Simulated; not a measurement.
# Ca2I2F2, ωPBEh: a self-consistent calculation at fixed positions

Program: an electronic-structure code (development build), plane waves with its own PAW datasets. The cell is a known structure type with other elements put in, then strained and with its atoms displaced. It was generated, and needn't be a real material.

## Input

Lengths are in Å, energies in eV and positions fractional. Keys for the starting density, mixing and convergence are left out.

```yaml
crystal:
  lattice:
    - [4.054245, -0.058334, 0.011353]
    - [-0.058334, 4.104807, 0.003026]
    - [0.027038, 0.007206, 9.850783]
  atoms:
    - { symbol: Ca, position: [0.754261, 0.745312, 0.399601] }
    - { symbol: Ca, position: [0.222229, 0.207019, 0.6158] }
    - { symbol: I, position: [0.219165, 0.281153, 0.180728] }
    - { symbol: I, position: [0.733387, 0.805188, 0.815735] }
    - { symbol: F, position: [0.733061, 0.220693, 0.478388] }
    - { symbol: F, position: [0.175164, 0.746216, 0.507479] }
kpoints:
  mp_grid: { grid: [3, 3, 1], shift: [0, 0, 0] }
magnetization:
  spin_polarized: false
scf:
  occupations: { method: cold, width: 0.0282 }
hamiltonian:
  pseudopotentials: { kind: paw }
  xc: wpbeh
basis:
  ecutwfc: 420
```

## Result

The hybrid ran on the mesh above. Its free energy and density were then corrected to a 5×5×2 mesh, by adding the change that a PBE run showed between the two meshes.

- Free energy: -20292.3227 eV per cell, -3382.0538 eV per atom (its zero depends on the PAW datasets)
- Valence electrons: 68
- k-points at the start of the run: 5
- Spin: not polarised

Electrons near each atom are the smooth valence density's integral over a sphere (radii in Å: Ca 1.40, I 1.40, F 0.96). The spheres may overlap, only waves up to 11 Å⁻¹ are summed, and the values aren't ionic charges.

| Atom | Electrons |
|---|---|
| Ca 1 | 8.63 |
| Ca 2 | 8.38 |
| I 3 | 15.10 |
| I 4 | 15.10 |
| F 5 | 6.79 |
| F 6 | 6.81 |

Long-wave Fourier components of the smooth valence density, as its integral over the cell times exp(-iG·r), in electrons:

| h k l | d, Å | Re | Im |
|---|---|---|---|
| 0 0 1 | 9.851 | -14.6 | 0.14 |
| 0 0 2 | 4.925 | -2.55 | 0.38 |
| 0 1 0 | 4.104 | 4.51 | -0.17 |
| 1 0 0 | 4.053 | 4.68 | 0.94 |
| 0 1 1 | 3.790 | -15.7 | 5.88 |
| 0 1 -1 | 3.786 | 12.7 | -8.27 |
| 1 0 1 | 3.756 | -15.1 | -3.66 |
| 1 0 -1 | 3.741 | 9.78 | 1.10 |
| 0 0 3 | 3.284 | -26.4 | -3.03 |
| 0 1 2 | 3.155 | -24.3 | 4.07 |
| 0 1 -2 | 3.150 | 24.0 | -1.40 |
| 1 0 2 | 3.138 | -27.0 | -2.53 |
| 1 0 -2 | 3.121 | 30.1 | 4.65 |
| 1 -1 0 | 2.926 | 18.5 | 5.26 |

This state isn't known to be the ground state.
